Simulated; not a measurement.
# IrO6Ba2Sr, a composed functional: a self-consistent calculation at fixed positions

Program: an electronic-structure code (development build), plane waves with its own PAW datasets. The cell is strained, with displaced atoms. It was generated, and needn't be a real material.

## Input

Lengths are in Å, energies in eV and positions fractional. Keys for the starting density, mixing and convergence are left out.

```yaml
crystal:
  lattice:
    - [5.972175, 0.048438, -0.094446]
    - [2.984802, 5.133257, -0.051046]
    - [2.878986, 1.706143, 4.620172]
  atoms:
    - { symbol: Ir, position: [0.497411, 0.504942, 0.514067] }
    - { symbol: O, position: [0.722786, 0.723774, 0.279528] }
    - { symbol: O, position: [0.273234, 0.724089, 0.714067] }
    - { symbol: O, position: [0.725683, 0.277336, 0.714834] }
    - { symbol: O, position: [0.273236, 0.277906, 0.717872] }
    - { symbol: O, position: [0.273232, 0.729314, 0.288143] }
    - { symbol: O, position: [0.74616, 0.271795, 0.268662] }
    - { symbol: Ba, position: [0.245998, 0.252625, 0.253416] }
    - { symbol: Ba, position: [0.753945, 0.752975, 0.753989] }
    - { symbol: Sr, position: [0.99483, 0.014749, 0.993404] }
kpoints:
  mp_grid: { grid: [4, 4, 4], shift: [0.0, 0.5, 0.5] }
magnetization:
  spin_polarized: false
scf:
  occupations: { method: fermi_dirac }
  lower_state_search: "off"
hamiltonian:
  pseudopotentials: { kind: paw }
  xc: { exchange: r2scan, correlation: pbe }
basis:
  ecutwfc: 500
```

## Result

- Free energy: -30846.5316 eV per cell, -3084.6532 eV per atom (its zero depends on the PAW datasets)
- Energy extrapolated to zero smearing: -30846.4073 eV per cell
- Valence electrons: 83
- k-points at the start of the run: 32
- Spin: not polarised

Electrons near each atom are the smooth valence density's integral over a sphere (radii in Å: Ir 1.40, O 0.95, Ba 1.40, Sr 1.40). The spheres may overlap, only waves up to 11 Å⁻¹ are summed, and the values aren't ionic charges.

| Atom | Electrons |
|---|---|
| Ir 1 | 17.91 |
| O 2 | 5.79 |
| O 3 | 5.92 |
| O 4 | 5.90 |
| O 5 | 5.78 |
| O 6 | 5.82 |
| O 7 | 5.77 |
| Ba 8 | 7.36 |
| Ba 9 | 7.36 |
| Sr 10 | 8.48 |

Long-wave Fourier components of the smooth valence density, as its integral over the cell times exp(-iG·r), in electrons:

| h k l | d, Å | Re | Im |
|---|---|---|---|
| 1 0 0 | 4.871 | -10.1 | 0.08 |
| 0 1 0 | 4.807 | -11.2 | -0.27 |
| 1 1 1 | 4.795 | -12.9 | 1.13 |
| 0 0 1 | 4.666 | -12.4 | 1.22 |
| 1 1 0 | 4.232 | 18.9 | -1.15 |
| 0 1 1 | 4.117 | 18.8 | -2.28 |
| 1 0 1 | 4.082 | 19.1 | 0.04 |
| 2 1 1 | 2.984 | 12.8 | -1.58 |
| 1 2 1 | 2.968 | 12.7 | -2.84 |
| 1 -1 0 | 2.948 | 12.3 | 1.73 |
| 1 0 -1 | 2.935 | 12.3 | 2.16 |
| 0 1 -1 | 2.894 | 12.4 | -0.20 |
| 1 1 2 | 2.851 | 12.3 | -2.02 |
| 2 1 0 | 2.559 | -2.15 | 0.00 |

This state isn't known to be the ground state.
